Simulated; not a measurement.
# Mn2Sn4, r2SCANh: a self-consistent calculation at fixed positions

Program: an electronic-structure code (development build), plane waves with its own PAW datasets. The cell matches entry 1524517 of the Crystallography Open Database, at 0.987 times its volume per atom.

## Input

Lengths are in Å, energies in eV and positions fractional. Keys for the starting density, mixing and convergence are left out.

```yaml
crystal:
  lattice:
    - [-3.314491, 3.314491, 2.711223]
    - [3.314491, -3.314491, 2.711223]
    - [3.314491, 3.314491, -2.711223]
  atoms:
    - { symbol: Mn, position: [0.25, 0.25, 0.0] }
    - { symbol: Mn, position: [0.75, 0.75, 0.0] }
    - { symbol: Sn, position: [0.6623, 0.1623, 0.8246] }
    - { symbol: Sn, position: [0.1623, 0.3377, 0.5] }
    - { symbol: Sn, position: [0.3377, 0.8377, 0.1754] }
    - { symbol: Sn, position: [0.8377, 0.6623, 0.5] }
kpoints:
  mp_grid: { grid: [3, 3, 2], shift: [0, 0, 0] }
magnetization:
  spin_polarized: false
scf:
  occupations: { method: gaussian, width: 0.0375 }
hamiltonian:
  pseudopotentials: { kind: paw }
  xc: r2scanh
basis:
  ecutwfc: 500
```

## Result

The hybrid ran on the mesh above. Its free energy and density were then corrected to a 4×4×4 mesh, by adding the change that an r2SCAN run showed between the two meshes.

- Free energy: -31957.1750 eV per cell, -5326.1958 eV per atom (its zero depends on the PAW datasets)
- Valence electrons: 86
- k-points at the start of the run: 8
- Spin: not polarised

Electrons near each atom are the smooth valence density's integral over a sphere (radii in Å: Mn 1.40, Sn 1.40). The spheres may overlap, only waves up to 11 Å⁻¹ are summed, and the values aren't ionic charges.

| Atom | Electrons |
|---|---|
| Mn 1 | 14.49 |
| Mn 2 | 14.49 |
| Sn 3 | 12.26 |
| Sn 4 | 12.25 |
| Sn 5 | 12.26 |
| Sn 6 | 12.25 |

Long-wave Fourier components of the smooth valence density, as its integral over the cell times exp(-iG·r), in electrons:

| h k l | d, Å | Re | Im |
|---|---|---|---|
| 0 0 1 | 4.687 | 13.6 | 0.00 |
| 1 -1 0 | 4.687 | 13.6 | 0.00 |
| 1 -1 1 | 3.314 | 6.18 | 0.00 |
| 1 -1 -1 | 3.314 | 6.18 | 0.00 |
| 1 1 -1 | 2.711 | 10.2 | 0.00 |
| 0 1 1 | 2.601 | 21.7 | 0.00 |
| 0 1 -2 | 2.601 | -21.7 | 0.00 |
| 1 0 1 | 2.601 | -21.7 | 0.00 |
| 1 0 -2 | 2.601 | 21.7 | 0.00 |
| 1 -2 0 | 2.601 | -21.7 | 0.00 |
| 1 -2 1 | 2.601 | 21.6 | 0.00 |
| 2 -1 0 | 2.601 | 21.7 | 0.00 |
| 2 -1 -1 | 2.601 | -21.6 | 0.00 |
| 0 2 -1 | 2.347 | -24.5 | 0.00 |

This state isn't known to be the ground state.
